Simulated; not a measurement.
# Cu4F8, r2SCAN: a self-consistent calculation at fixed positions

Program: an electronic-structure code (development build), plane waves with its own PAW datasets. The cell matches entry 9009094 of the Crystallography Open Database, at 0.982 times its volume per atom.

## Input

Lengths are in Å, energies in eV and positions fractional. Keys for the starting density, mixing and convergence are left out.

```yaml
crystal:
  lattice:
    - [4.56226275, 0.0, 0.0]
    - [0.0, 4.51256489, 0.0]
    - [-0.76657942, 0.0, 6.55520622]
  atoms:
    - { symbol: Cu, position: [0.0, 0.0, 0.0] }
    - { symbol: Cu, position: [0.0, 0.0, 0.5] }
    - { symbol: Cu, position: [0.5, 0.5, 0.25] }
    - { symbol: Cu, position: [0.5, 0.5, 0.75] }
    - { symbol: F, position: [0.3, 0.3, 0.022] }
    - { symbol: F, position: [0.3, 0.3, 0.522] }
    - { symbol: F, position: [0.2, 0.8, 0.228] }
    - { symbol: F, position: [0.2, 0.8, 0.728] }
    - { symbol: F, position: [0.7, 0.7, 0.478] }
    - { symbol: F, position: [0.7, 0.7, 0.978] }
    - { symbol: F, position: [0.8, 0.2, 0.272] }
    - { symbol: F, position: [0.8, 0.2, 0.772] }
kpoints:
  mp_grid: { grid: [4, 4, 3], shift: [0.5, 0.0, 0.5] }
magnetization:
  spin_polarized: true
scf:
  occupations: { method: fermi_dirac }
hamiltonian:
  pseudopotentials: { kind: paw }
  xc: r2scan
basis:
  ecutwfc: 500
```

## Result

- Free energy: -33001.7382 eV per cell, -2750.1449 eV per atom (its zero depends on the PAW datasets)
- Energy extrapolated to zero smearing: -33001.7369 eV per cell
- Valence electrons: 132
- k-points at the start of the run: 24 (the crystal's symmetry wasn't imposed)
- Spin: collinear
- Total spin moment of the cell: about 0.0 μB

Electrons near each atom are the smooth valence density's integral over a sphere (radii in Å: Cu 1.40, F 0.96). The spheres may overlap, only waves up to 11 Å⁻¹ are summed, and the values aren't ionic charges. The spin moments are the program's own, from other spheres that don't overlap.

| Atom | Electrons | Spin moment, μB |
|---|---|---|
| Cu 1 | 18.92 | -0.74 |
| Cu 2 | 18.92 | -0.74 |
| Cu 3 | 18.92 | 0.74 |
| Cu 4 | 18.92 | 0.74 |
| F 5 | 6.76 | 0.00 |
| F 6 | 6.76 | 0.00 |
| F 7 | 6.76 | 0.00 |
| F 8 | 6.76 | 0.00 |
| F 9 | 6.76 | 0.00 |
| F 10 | 6.76 | 0.00 |
| F 11 | 6.76 | 0.00 |
| F 12 | 6.76 | 0.00 |

Long-wave Fourier components of the smooth valence density, as its integral over the cell times exp(-iG·r), in electrons:

| h k l | d, Å | Re | Im |
|---|---|---|---|
| 1 1 0 | 3.197 | 63.2 | 0.00 |
| 1 -1 0 | 3.197 | 63.2 | 0.00 |
| 1 0 -2 | 2.816 | 54.2 | 0.00 |
| 0 1 2 | 2.652 | 42.2 | 0.00 |
| 0 1 -2 | 2.652 | 42.2 | 0.00 |
| 1 0 2 | 2.520 | 31.1 | 0.00 |
| 1 1 -2 | 2.389 | -35.7 | 0.00 |
| 1 -1 -2 | 2.389 | 35.7 | 0.00 |
| 2 0 0 | 2.266 | 20.6 | 0.00 |
| 0 2 0 | 2.256 | 20.6 | 0.00 |
| 1 1 2 | 2.200 | -27.9 | 0.00 |
| 1 -1 2 | 2.200 | 27.9 | 0.00 |
| 2 1 0 | 2.025 | 18.3 | 0.00 |
| 2 -1 0 | 2.025 | -18.3 | 0.00 |

This state isn't known to be the ground state.
